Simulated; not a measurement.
# In2W2, LDA with spin-orbit coupling: a self-consistent calculation at fixed positions

Program: an electronic-structure code (development build), plane waves with its own PAW datasets. The cell is a known structure type with other elements put in, at an estimated volume. It was generated, and needn't be a real material.

## Input

Lengths are in Å, energies in eV and positions fractional. Keys for the starting density, mixing and convergence are left out.

```yaml
crystal:
  lattice:
    - [3.74211428, 0.0, 0.0]
    - [-1.87105714, 3.24076798, 0.0]
    - [0.0, 0.0, 6.02996161]
  atoms:
    - { symbol: In, position: [0.3333, 0.6667, 0.0] }
    - { symbol: In, position: [0.6666, 0.3333, 0.5] }
    - { symbol: W, position: [0.3333, 0.6667, 0.375], spin: 1, spin_axis: [0.0, 0.0, 1.0] }
    - { symbol: W, position: [0.6666, 0.3333, 0.875], spin: 1, spin_axis: [0.0, 0.0, 1.0] }
kpoints:
  mp_grid: { grid: [6, 6, 3], shift: [0.0, 0.0, 0.5] }
magnetization:
  noncollinear: true
  spin_orbit: true
scf:
  occupations: { method: fermi_dirac }
hamiltonian:
  pseudopotentials: { kind: paw_fr }
  xc: lda
basis:
  ecutwfc: 420
```

## Result

- Free energy: -31207.7732 eV per cell, -7801.9433 eV per atom (its zero depends on the PAW datasets)
- Energy extrapolated to zero smearing: -31207.7063 eV per cell
- Valence electrons: 54
- k-points at the start of the run: 33
- Spin: spinor wavefunctions, with every site's spin moment under 0.01 μB

Electrons near each atom are the smooth valence density's integral over a sphere (radii in Å: In 1.40, W 1.40). The spheres may overlap, only waves up to 11 Å⁻¹ are summed, and the values aren't ionic charges.

| Atom | Electrons |
|---|---|
| In 1 | 12.91 |
| In 2 | 12.91 |
| W 3 | 13.18 |
| W 4 | 13.18 |

Long-wave Fourier components of the smooth valence density, as its integral over the cell times exp(-iG·r), in electrons:

| h k l | d, Å | Re | Im |
|---|---|---|---|
| 0 1 0 | 3.241 | -16.0 | 0.00 |
| 1 0 0 | 3.241 | -16.0 | -0.01 |
| 1 -1 0 | 3.241 | -16.0 | -0.01 |
| 0 0 2 | 3.015 | 15.1 | 14.8 |
| 0 1 1 | 2.855 | 8.52 | 3.95 |
| 0 1 -1 | 2.855 | -8.52 | 3.95 |
| 1 0 1 | 2.855 | -8.52 | -3.95 |
| 1 0 -1 | 2.855 | 8.52 | -3.95 |
| 1 -1 1 | 2.855 | 8.52 | 3.95 |
| 1 -1 -1 | 2.855 | -8.52 | 3.95 |
| 0 1 2 | 2.207 | -5.35 | -4.79 |
| 0 1 -2 | 2.207 | -5.35 | 4.79 |
| 1 0 2 | 2.207 | -5.35 | -4.79 |
| 1 0 -2 | 2.207 | -5.35 | 4.79 |

This state isn't known to be the ground state.
